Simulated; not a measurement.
# LaCsFe2O7, RPBE: a self-consistent calculation at fixed positions

Program: an electronic-structure code (development build), plane waves with its own PAW datasets. The cell is a known structure type with other elements put in, at an estimated volume. It was generated, and needn't be a real material.

## Input

Lengths are in Å, energies in eV and positions fractional. Keys for the starting density, mixing and convergence are left out.

```yaml
crystal:
  lattice:
    - [3.79701745, 0.0, 0.0]
    - [0.0, 3.79701745, 0.0]
    - [0.0, 0.0, 10.84307118]
  atoms:
    - { symbol: La, position: [0.0, 0.0, 0.0] }
    - { symbol: Cs, position: [0.0, 0.0, 0.5] }
    - { symbol: Fe, position: [0.5, 0.5, 0.20139] }
    - { symbol: Fe, position: [0.5, 0.5, 0.79861] }
    - { symbol: O, position: [0.0, 0.5, 0.1634] }
    - { symbol: O, position: [0.5, 0.0, 0.1634] }
    - { symbol: O, position: [0.0, 0.5, 0.8366] }
    - { symbol: O, position: [0.5, 0.0, 0.8366] }
    - { symbol: O, position: [0.5, 0.5, 0.3569] }
    - { symbol: O, position: [0.5, 0.5, 0.6431] }
    - { symbol: O, position: [0.5, 0.5, 0.0] }
kpoints:
  mp_grid: { grid: [5, 5, 2], shift: [0.5, 0.5, 0.0] }
magnetization:
  spin_polarized: false
scf:
  occupations: { method: fermi_dirac }
  lower_state_search: "off"
hamiltonian:
  pseudopotentials: { kind: paw }
  xc: rpbe
basis:
  ecutwfc: 420
```

## Result

- Free energy: -24894.5688 eV per cell, -2263.1426 eV per atom (its zero depends on the PAW datasets)
- Energy extrapolated to zero smearing: -24894.2875 eV per cell
- Valence electrons: 94
- k-points at the start of the run: 12
- Spin: not polarised

Electrons near each atom are the smooth valence density's integral over a sphere (radii in Å: La 1.40, Cs 1.40, Fe 1.40, O 0.95). The spheres may overlap, only waves up to 11 Å⁻¹ are summed, and the values aren't ionic charges.

| Atom | Electrons |
|---|---|
| La 1 | 8.17 |
| Cs 2 | 6.72 |
| Fe 3 | 16.87 |
| Fe 4 | 16.87 |
| O 5 | 5.61 |
| O 6 | 5.61 |
| O 7 | 5.61 |
| O 8 | 5.61 |
| O 9 | 5.57 |
| O 10 | 5.57 |
| O 11 | 5.60 |

Long-wave Fourier components of the smooth valence density, as its integral over the cell times exp(-iG·r), in electrons:

| h k l | d, Å | Re | Im |
|---|---|---|---|
| 0 0 1 | 10.843 | 21.9 | 0.00 |
| 0 0 2 | 5.421 | -16.3 | 0.00 |
| 0 1 0 | 3.797 | -30.1 | 0.00 |
| 1 0 0 | 3.797 | -30.1 | 0.00 |
| 0 0 3 | 3.614 | -24.0 | 0.00 |
| 0 1 1 | 3.584 | -4.99 | 0.00 |
| 0 1 -1 | 3.584 | -4.99 | 0.00 |
| 1 0 1 | 3.584 | -4.99 | 0.00 |
| 1 0 -1 | 3.584 | -4.99 | 0.00 |
| 0 1 2 | 3.110 | 23.6 | 0.00 |
| 0 1 -2 | 3.110 | 23.6 | 0.00 |
| 1 0 2 | 3.110 | 23.6 | 0.00 |
| 1 0 -2 | 3.110 | 23.6 | 0.00 |
| 0 0 4 | 2.711 | 0.36 | 0.00 |

This state isn't known to be the ground state.
